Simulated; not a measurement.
# CsTa3O10Ca2, PBE: a self-consistent calculation at fixed positions

Program: an electronic-structure code (development build), plane waves with its own PAW datasets. The cell is strained, with displaced atoms. It was generated, and needn't be a real material.

## Input

Lengths are in Å, energies in eV and positions fractional. Keys for the starting density, mixing and convergence are left out.

```yaml
crystal:
  lattice:
    - [3.91913469, -0.03210986, 0.08091041]
    - [-0.03210986, 3.9408491, -0.01604475]
    - [0.31925068, -0.06330828, 15.31163703]
  atoms:
    - { symbol: Cs, position: [0.50244576, 0.49294431, 0.49733985] }
    - { symbol: Ta, position: [0.00525051, 0.01680211, 0.000446] }
    - { symbol: Ta, position: [0.99026751, 0.01358461, 0.27886549] }
    - { symbol: Ta, position: [0.99199782, 0.00653503, 0.71886498] }
    - { symbol: O, position: [0.99653965, 0.50507167, 0.25091643] }
    - { symbol: O, position: [0.4992916, 0.99908402, 0.25834065] }
    - { symbol: O, position: [0.999351, 0.50721995, 0.74727829] }
    - { symbol: O, position: [0.49179989, 0.00779606, 0.74360685] }
    - { symbol: O, position: [0.99168528, 0.0106953, 0.12800938] }
    - { symbol: O, position: [0.99259123, 0.01407191, 0.87206241] }
    - { symbol: O, position: [0.00970903, 0.00772198, 0.38384806] }
    - { symbol: O, position: [0.00683419, 0.01617789, 0.6112634] }
    - { symbol: Ca, position: [0.49881126, 0.48842423, 0.14587496] }
    - { symbol: Ca, position: [0.50604637, 0.50481308, 0.85515623] }
    - { symbol: O, position: [0.99992107, 0.51079314, 0.00431512] }
    - { symbol: O, position: [0.49850896, 0.99902688, 0.99767286] }
kpoints:
  mp_grid: { grid: [5, 5, 2], shift: [0.5, 0.0, 0.0] }
magnetization:
  spin_polarized: false
scf:
  occupations: { method: gaussian, width: 0.025 }
  lower_state_search: "off"
hamiltonian:
  pseudopotentials: { kind: paw }
  xc: pbe
basis:
  ecutwfc: 420
```

## Result

- Free energy: -44795.3681 eV per cell, -2799.7105 eV per atom (its zero depends on the PAW datasets)
- Energy extrapolated to zero smearing: -44795.3681 eV per cell
- Valence electrons: 128
- k-points at the start of the run: 26
- Spin: not polarised

Electrons near each atom are the smooth valence density's integral over a sphere (radii in Å: Cs 1.40, Ta 1.40, O 0.95, Ca 1.40). The spheres may overlap, only waves up to 11 Å⁻¹ are summed, and the values aren't ionic charges.

| Atom | Electrons |
|---|---|
| Cs 1 | 6.69 |
| Ta 2 | 12.12 |
| Ta 3 | 12.74 |
| Ta 4 | 12.52 |
| O 5 | 5.79 |
| O 6 | 5.81 |
| O 7 | 5.78 |
| O 8 | 5.80 |
| O 9 | 5.74 |
| O 10 | 5.72 |
| O 11 | 5.98 |
| O 12 | 5.92 |
| Ca 13 | 8.35 |
| Ca 14 | 8.34 |
| O 15 | 5.81 |
| O 16 | 5.82 |

Long-wave Fourier components of the smooth valence density, as its integral over the cell times exp(-iG·r), in electrons:

| h k l | d, Å | Re | Im |
|---|---|---|---|
| 0 0 1 | 15.301 | 21.6 | -0.46 |
| 0 0 2 | 7.651 | -17.3 | -0.17 |
| 0 0 3 | 5.101 | 10.7 | 0.06 |
| 0 1 0 | 3.940 | 27.4 | -3.46 |
| 1 0 0 | 3.916 | 27.4 | 0.70 |
| 1 0 1 | 3.832 | 1.24 | 0.07 |
| 0 0 4 | 3.825 | 23.1 | -0.18 |
| 0 1 -1 | 3.823 | 0.78 | -0.38 |
| 0 1 1 | 3.809 | -0.11 | -0.10 |
| 1 0 -1 | 3.757 | 0.89 | 0.63 |
| 1 0 2 | 3.546 | -6.44 | -2.03 |
| 0 1 -2 | 3.514 | -5.41 | -0.20 |
| 0 1 2 | 3.492 | -6.71 | 0.41 |
| 1 0 -2 | 3.429 | -5.76 | -0.01 |

This state isn't known to be the ground state.
